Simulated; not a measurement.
# Ni2Ti2Sb2, r2SCAN: a self-consistent calculation at fixed positions

Program: an electronic-structure code (development build), plane waves with its own PAW datasets. The cell is a slab in vacuum. It was generated, and needn't be a real material.

## Input

Lengths are in Å, energies in eV and positions fractional. Keys for the starting density, mixing and convergence are left out.

```yaml
crystal:
  lattice:
    - [4.025347, 0.0, 0.0]
    - [2.14295, 3.586331, 0.0]
    - [0.0, 0.0, 22.36271241]
  atoms:
    - { symbol: Ni, position: [0.235525, 0.331819, 0.48937197] }
    - { symbol: Ni, position: [0.628439, 0.64305, 0.619903] }
    - { symbol: Ti, position: [0.234727, 0.305351, 0.38009701] }
    - { symbol: Ti, position: [0.576309, 0.68246, 0.52338082] }
    - { symbol: Sb, position: [0.930856, 0.980636, 0.45437695] }
    - { symbol: Sb, position: [0.21379, 0.403229, 0.59331944] }
kpoints:
  mp_grid: { grid: [5, 5, 1], shift: [0.0, 0.0, 0.0] }
magnetization:
  spin_polarized: false
scf:
  occupations: { method: fermi_dirac }
  lower_state_search: "off"
hamiltonian:
  pseudopotentials: { kind: paw }
  xc: r2scan
efield:
  axis: 3
  dipole_correction: true
  amplitude: -0.15
basis:
  ecutwfc: 500
```

## Result

- Free energy: -29695.2787 eV per cell, -4949.2131 eV per atom (its zero depends on the PAW datasets)
- Energy extrapolated to zero smearing: -29695.1719 eV per cell
- Valence electrons: 90
- k-points at the start of the run: 13
- Spin: not polarised

Electrons near each atom are the smooth valence density's integral over a sphere (radii in Å: Ni 1.38, Ti 1.40, Sb 1.40). The spheres may overlap, only waves up to 11 Å⁻¹ are summed, and the values aren't ionic charges.

| Atom | Electrons |
|---|---|
| Ni 1 | 18.54 |
| Ni 2 | 18.18 |
| Ti 3 | 10.58 |
| Ti 4 | 11.38 |
| Sb 5 | 13.51 |
| Sb 6 | 13.69 |

Long-wave Fourier components of the smooth valence density, as its integral over the cell times exp(-iG·r), in electrons:

| h k l | d, Å | Re | Im |
|---|---|---|---|
| 0 0 1 | 22.363 | -77.9 | 8.72 |
| 0 0 2 | 11.181 | 47.9 | -12.6 |
| 0 0 3 | 7.454 | -15.2 | 9.11 |
| 0 0 4 | 5.591 | -5.73 | 0.44 |
| 0 0 5 | 4.473 | 8.48 | -11.7 |
| 0 0 6 | 3.727 | 3.05 | 19.7 |
| 0 1 0 | 3.586 | -20.8 | -6.00 |
| 1 1 0 | 3.564 | -22.6 | -2.61 |
| 0 1 1 | 3.541 | 5.23 | -5.58 |
| 0 1 -1 | 3.541 | 27.8 | 17.9 |
| 1 1 1 | 3.520 | 29.5 | -1.27 |
| 1 1 -1 | 3.520 | 8.42 | 2.31 |
| 1 0 0 | 3.455 | -3.86 | -13.6 |
| 0 1 2 | 3.415 | 10.6 | 12.5 |

This state isn't known to be the ground state.
